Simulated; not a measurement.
# As2Li6, a composed functional: a self-consistent calculation at fixed positions

Program: an electronic-structure code (development build), plane waves with its own PAW datasets. The cell matches entry 1010288 of the Crystallography Open Database, at 1.015 times its volume per atom.

## Input

Lengths are in Å, energies in eV and positions fractional. Keys for the starting density, mixing and convergence are left out.

```yaml
crystal:
  lattice:
    - [2.204272, 3.817907, 0.0]
    - [-2.204272, 3.817907, 0.0]
    - [0.0, 0.0, 7.848354]
  atoms:
    - { symbol: As, position: [0.3333, 0.3334, 0.25] }
    - { symbol: As, position: [0.6666, 0.6667, 0.75] }
    - { symbol: Li, position: [0.0, 0.0, 0.25] }
    - { symbol: Li, position: [0.0, 0.0, 0.75] }
    - { symbol: Li, position: [0.3333, 0.3334, 0.597] }
    - { symbol: Li, position: [0.6666, 0.6667, 0.097] }
    - { symbol: Li, position: [0.3333, 0.3334, 0.903] }
    - { symbol: Li, position: [0.6667, 0.6667, 0.403] }
kpoints:
  mp_grid: { grid: [5, 5, 3], shift: [0.0, 0.0, 0.5] }
magnetization:
  spin_polarized: false
scf:
  occupations: { method: cold, width: 0.0307 }
  lower_state_search: "off"
hamiltonian:
  pseudopotentials: { kind: paw }
  xc:
    exchange: { pbe: { weight: 1.0, kappa: 1.221, mu: 0.1883 } }
    correlation: lyp
basis:
  ecutwfc: 420
```

## Result

- Free energy: -10919.8544 eV per cell, -1364.9818 eV per atom (its zero depends on the PAW datasets)
- Energy extrapolated to zero smearing: -10919.8544 eV per cell
- Valence electrons: 48
- k-points at the start of the run: 38
- Spin: not polarised

Electrons near each atom are the smooth valence density's integral over a sphere (radii in Å: As 1.40, Li 1.40). The spheres may overlap, only waves up to 11 Å⁻¹ are summed, and the values aren't ionic charges.

| Atom | Electrons |
|---|---|
| As 1 | 14.17 |
| As 2 | 14.17 |
| Li 3 | 2.85 |
| Li 4 | 2.85 |
| Li 5 | 2.67 |
| Li 6 | 2.67 |
| Li 7 | 2.67 |
| Li 8 | 2.67 |

Long-wave Fourier components of the smooth valence density, as its integral over the cell times exp(-iG·r), in electrons:

| h k l | d, Å | Re | Im |
|---|---|---|---|
| 0 0 2 | 3.924 | -25.2 | 0.00 |
| 0 1 0 | 3.818 | -11.8 | 0.01 |
| 1 0 0 | 3.818 | -11.8 | 0.00 |
| 1 1 0 | 3.818 | -11.8 | 0.00 |
| 0 1 1 | 3.433 | -15.2 | 0.00 |
| 0 1 -1 | 3.433 | 15.2 | 0.00 |
| 1 0 1 | 3.433 | -15.2 | -0.01 |
| 1 0 -1 | 3.433 | 15.2 | 0.00 |
| 1 1 1 | 3.433 | 15.2 | 0.00 |
| 1 1 -1 | 3.433 | -15.2 | 0.00 |
| 0 1 2 | 2.736 | 4.64 | 0.00 |
| 0 1 -2 | 2.736 | 4.64 | 0.00 |
| 1 0 2 | 2.736 | 4.64 | 0.00 |
| 1 0 -2 | 2.736 | 4.64 | 0.00 |

This state isn't known to be the ground state.
